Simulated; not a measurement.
# ReO3, r2SCAN: a self-consistent calculation at fixed positions

Program: an electronic-structure code (development build), plane waves with its own PAW datasets. The cell matches entry 1010031 of the Crystallography Open Database, at 1.023 times its volume per atom.

## Input

Lengths are in Å, energies in eV and positions fractional. Keys for the starting density, mixing and convergence are left out.

```yaml
crystal:
  lattice:
    - [3.76258071, 0.0, 0.0]
    - [0.0, 3.76258071, 0.0]
    - [0.0, 0.0, 3.76258071]
  atoms:
    - { symbol: Re, position: [0.0, 0.0, 0.0] }
    - { symbol: O, position: [0.5, 0.0, 0.0] }
    - { symbol: O, position: [0.0, 0.5, 0.0] }
    - { symbol: O, position: [0.0, 0.0, 0.5] }
kpoints:
  mp_grid: { grid: [5, 5, 5], shift: [0.5, 0.5, 0.5] }
magnetization:
  spin_polarized: false
scf:
  occupations: { method: gaussian, width: 0.0252 }
  lower_state_search: "off"
hamiltonian:
  pseudopotentials: { kind: paw }
  xc: r2scan
basis:
  ecutwfc: 500
```

## Result

- Free energy: -12585.9295 eV per cell, -3146.4824 eV per atom (its zero depends on the PAW datasets)
- Energy extrapolated to zero smearing: -12585.9289 eV per cell
- Valence electrons: 33
- k-points at the start of the run: 10
- Spin: not polarised

Electrons near each atom are the smooth valence density's integral over a sphere (radii in Å: Re 1.40, O 0.95). The spheres may overlap, only waves up to 11 Å⁻¹ are summed, and the values aren't ionic charges.

| Atom | Electrons |
|---|---|
| Re 1 | 14.86 |
| O 2 | 5.83 |
| O 3 | 5.83 |
| O 4 | 5.83 |

Long-wave Fourier components of the smooth valence density, as its integral over the cell times exp(-iG·r), in electrons:

| h k l | d, Å | Re | Im |
|---|---|---|---|
| 0 0 1 | 3.763 | 14.6 | 0.00 |
| 0 1 0 | 3.763 | 14.6 | 0.00 |
| 1 0 0 | 3.763 | 14.6 | 0.00 |
| 0 1 1 | 2.660 | 2.85 | 0.00 |
| 0 1 -1 | 2.660 | 2.85 | 0.00 |
| 1 0 1 | 2.660 | 2.85 | 0.00 |
| 1 0 -1 | 2.660 | 2.85 | 0.00 |
| 1 1 0 | 2.660 | 2.85 | 0.00 |
| 1 -1 0 | 2.660 | 2.85 | 0.00 |
| 1 1 1 | 2.172 | -4.81 | 0.00 |
| 1 1 -1 | 2.172 | -4.81 | 0.00 |
| 1 -1 1 | 2.172 | -4.81 | 0.00 |
| 1 -1 -1 | 2.172 | -4.81 | 0.00 |
| 0 0 2 | 1.881 | 12.4 | 0.00 |

This state isn't known to be the ground state.
